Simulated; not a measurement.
# Ba2Gd4Co2O10, PBE: a self-consistent calculation at fixed positions

Program: an electronic-structure code (development build), plane waves with its own PAW datasets. The cell is strained, with displaced atoms. It was generated, and needn't be a real material.

## Input

Lengths are in Å, energies in eV and positions fractional. Keys for the starting density, mixing and convergence are left out.

```yaml
crystal:
  lattice:
    - [0.009184, 5.892114, 0.010594]
    - [7.386442, 0.011816, -0.048245]
    - [1.888378, 2.938507, -5.923124]
  atoms:
    - { symbol: Ba, position: [0.00533, 0.998296, 0.993826] }
    - { symbol: Ba, position: [0.004239, 0.501523, 0.99313] }
    - { symbol: Gd, position: [0.706268, 0.099279, 0.588279] }
    - { symbol: Gd, position: [0.699132, 0.598966, 0.593609] }
    - { symbol: Gd, position: [0.299275, 0.398587, 0.404599] }
    - { symbol: Gd, position: [0.298405, 0.899823, 0.405479] }
    - { symbol: Co, position: [0.492676, 0.250011, 0.001693] }
    - { symbol: Co, position: [0.501578, 0.750155, 0.998797] }
    - { symbol: O, position: [0.491756, 0.006475, 0.004277] }
    - { symbol: O, position: [0.495072, 0.49498, 0.001874] }
    - { symbol: O, position: [0.113256, 0.173047, 0.301399] }
    - { symbol: O, position: [0.11252, 0.682753, 0.292373] }
    - { symbol: O, position: [0.601837, 0.177674, 0.290842] }
    - { symbol: O, position: [0.588289, 0.677231, 0.301776] }
    - { symbol: O, position: [0.892458, 0.324428, 0.703042] }
    - { symbol: O, position: [0.887376, 0.82289, 0.710384] }
    - { symbol: O, position: [0.404007, 0.319475, 0.705678] }
    - { symbol: O, position: [0.406553, 0.827943, 0.6998] }
kpoints:
  mp_grid: { grid: [4, 3, 3], shift: [0.0, 0.0, 0.0] }
magnetization:
  spin_polarized: false
scf:
  occupations: { method: fermi_dirac }
  lower_state_search: "off"
hamiltonian:
  pseudopotentials: { kind: paw }
  xc: pbe
basis:
  ecutwfc: 420
```

## Result

- Free energy: -65146.5588 eV per cell, -3619.2533 eV per atom (its zero depends on the PAW datasets)
- Energy extrapolated to zero smearing: -65144.8926 eV per cell
- Valence electrons: 186
- k-points at the start of the run: 19
- Spin: not polarised

Electrons near each atom are the smooth valence density's integral over a sphere (radii in Å: Ba 1.40, Gd 1.40, Co 1.39, O 0.95). The spheres may overlap, only waves up to 11 Å⁻¹ are summed, and the values aren't ionic charges.

| Atom | Electrons |
|---|---|
| Ba 1 | 7.36 |
| Ba 2 | 7.35 |
| Gd 3 | 15.95 |
| Gd 4 | 15.94 |
| Gd 5 | 15.95 |
| Gd 6 | 15.97 |
| Co 7 | 17.29 |
| Co 8 | 16.92 |
| O 9 | 5.75 |
| O 10 | 5.76 |
| O 11 | 5.63 |
| O 12 | 5.61 |
| O 13 | 5.62 |
| O 14 | 5.62 |
| O 15 | 5.61 |
| O 16 | 5.62 |
| O 17 | 5.62 |
| O 18 | 5.62 |

Long-wave Fourier components of the smooth valence density, as its integral over the cell times exp(-iG·r), in electrons:

| h k l | d, Å | Re | Im |
|---|---|---|---|
| 0 1 0 | 7.025 | 0.61 | -0.34 |
| 0 0 1 | 5.916 | -6.88 | -0.25 |
| 0 1 1 | 5.426 | -0.76 | -0.57 |
| 1 0 0 | 5.282 | -46.7 | -1.47 |
| 1 0 1 | 5.267 | -45.5 | -0.30 |
| 1 1 1 | 4.532 | -0.58 | 0.39 |
| 1 -1 0 | 4.524 | 1.15 | -0.32 |
| 1 1 0 | 3.973 | -0.08 | -0.13 |
| 0 1 -1 | 3.962 | 0.01 | 0.38 |
| 1 -1 1 | 3.954 | 0.26 | -0.71 |
| 0 2 1 | 3.538 | -18.9 | 0.76 |
| 0 2 0 | 3.513 | -17.6 | 0.32 |
| 1 -1 -1 | 3.316 | 0.71 | -1.94 |
| 1 1 2 | 3.312 | -0.13 | -0.08 |

This state isn't known to be the ground state.
